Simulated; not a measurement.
# Cr4S8Cd2, a composed functional: a self-consistent calculation at fixed positions

Program: an electronic-structure code (development build), plane waves with its own PAW datasets. The cell is disordered. It was generated, and needn't be a real material.

## Input

Lengths are in Å, energies in eV and positions fractional. Keys for the starting density, mixing and convergence are left out.

```yaml
crystal:
  lattice:
    - [7.097357, -0.380262, 0.100218]
    - [0.896259, 5.985909, -0.016291]
    - [-0.386126, -0.005059, 7.150208]
  atoms:
    - { symbol: Cr, position: [0.850659, 0.552619, 0.893989] }
    - { symbol: Cr, position: [0.655327, 0.070693, 0.680394] }
    - { symbol: Cr, position: [0.864038, 0.992084, 0.316716] }
    - { symbol: Cr, position: [0.177068, 0.411693, 0.558144] }
    - { symbol: S, position: [0.018259, 0.836871, 0.660436] }
    - { symbol: S, position: [0.435726, 0.738278, 0.529616] }
    - { symbol: S, position: [0.469806, 0.47224, 0.814403] }
    - { symbol: S, position: [0.251189, 0.019607, 0.302798] }
    - { symbol: S, position: [0.952395, 0.535588, 0.258538] }
    - { symbol: S, position: [0.211887, 0.343729, 0.059417] }
    - { symbol: S, position: [0.274175, 0.06211, 0.793359] }
    - { symbol: S, position: [0.748027, 0.478593, 0.534554] }
    - { symbol: Cd, position: [0.586162, 0.385911, 0.188019] }
    - { symbol: Cd, position: [0.539965, 0.879661, 0.055245] }
kpoints:
  mp_grid: { grid: [3, 3, 3], shift: [0.0, 0.5, 0.5] }
magnetization:
  spin_polarized: false
scf:
  occupations: { method: gaussian, width: 0.0177 }
  lower_state_search: "off"
hamiltonian:
  pseudopotentials: { kind: paw }
  xc:
    exchange: { pbe: { weight: 1.0, kappa: 0.474, mu: 0.2097 } }
    correlation: lyp
basis:
  ecutwfc: 420
```

## Result

- Free energy: -37113.7398 eV per cell, -2650.9814 eV per atom (its zero depends on the PAW datasets)
- Energy extrapolated to zero smearing: -37113.7362 eV per cell
- Valence electrons: 144
- k-points at the start of the run: 14
- Spin: not polarised

Electrons near each atom are the smooth valence density's integral over a sphere (radii in Å: Cr 1.40, S 1.32, Cd 1.40). The spheres may overlap, only waves up to 11 Å⁻¹ are summed, and the values aren't ionic charges.

| Atom | Electrons |
|---|---|
| Cr 1 | 12.77 |
| Cr 2 | 12.71 |
| Cr 3 | 12.72 |
| Cr 4 | 12.72 |
| S 5 | 5.08 |
| S 6 | 5.08 |
| S 7 | 5.13 |
| S 8 | 5.06 |
| S 9 | 5.16 |
| S 10 | 5.07 |
| S 11 | 5.09 |
| S 12 | 5.12 |
| Cd 13 | 18.66 |
| Cd 14 | 18.66 |

Long-wave Fourier components of the smooth valence density, as its integral over the cell times exp(-iG·r), in electrons:

| h k l | d, Å | Re | Im |
|---|---|---|---|
| 0 0 1 | 7.155 | 5.15 | -6.66 |
| 1 0 0 | 7.071 | -18.5 | 21.0 |
| 0 1 0 | 6.025 | -4.61 | -4.52 |
| 1 0 -1 | 5.130 | -27.4 | 4.49 |
| 1 0 1 | 4.934 | -13.1 | 16.4 |
| 1 1 0 | 4.816 | -14.0 | 5.08 |
| 0 1 -1 | 4.626 | 1.02 | 9.77 |
| 0 1 1 | 4.591 | -6.25 | 5.63 |
| 1 -1 0 | 4.386 | -3.32 | 1.75 |
| 1 1 -1 | 4.057 | -10.3 | -0.18 |
| 1 1 1 | 3.937 | -15.5 | -33.8 |
| 1 -1 -1 | 3.771 | -1.22 | -0.61 |
| 1 -1 1 | 3.709 | -6.40 | -23.2 |
| 0 0 2 | 3.577 | -6.48 | -18.3 |

This state isn't known to be the ground state.
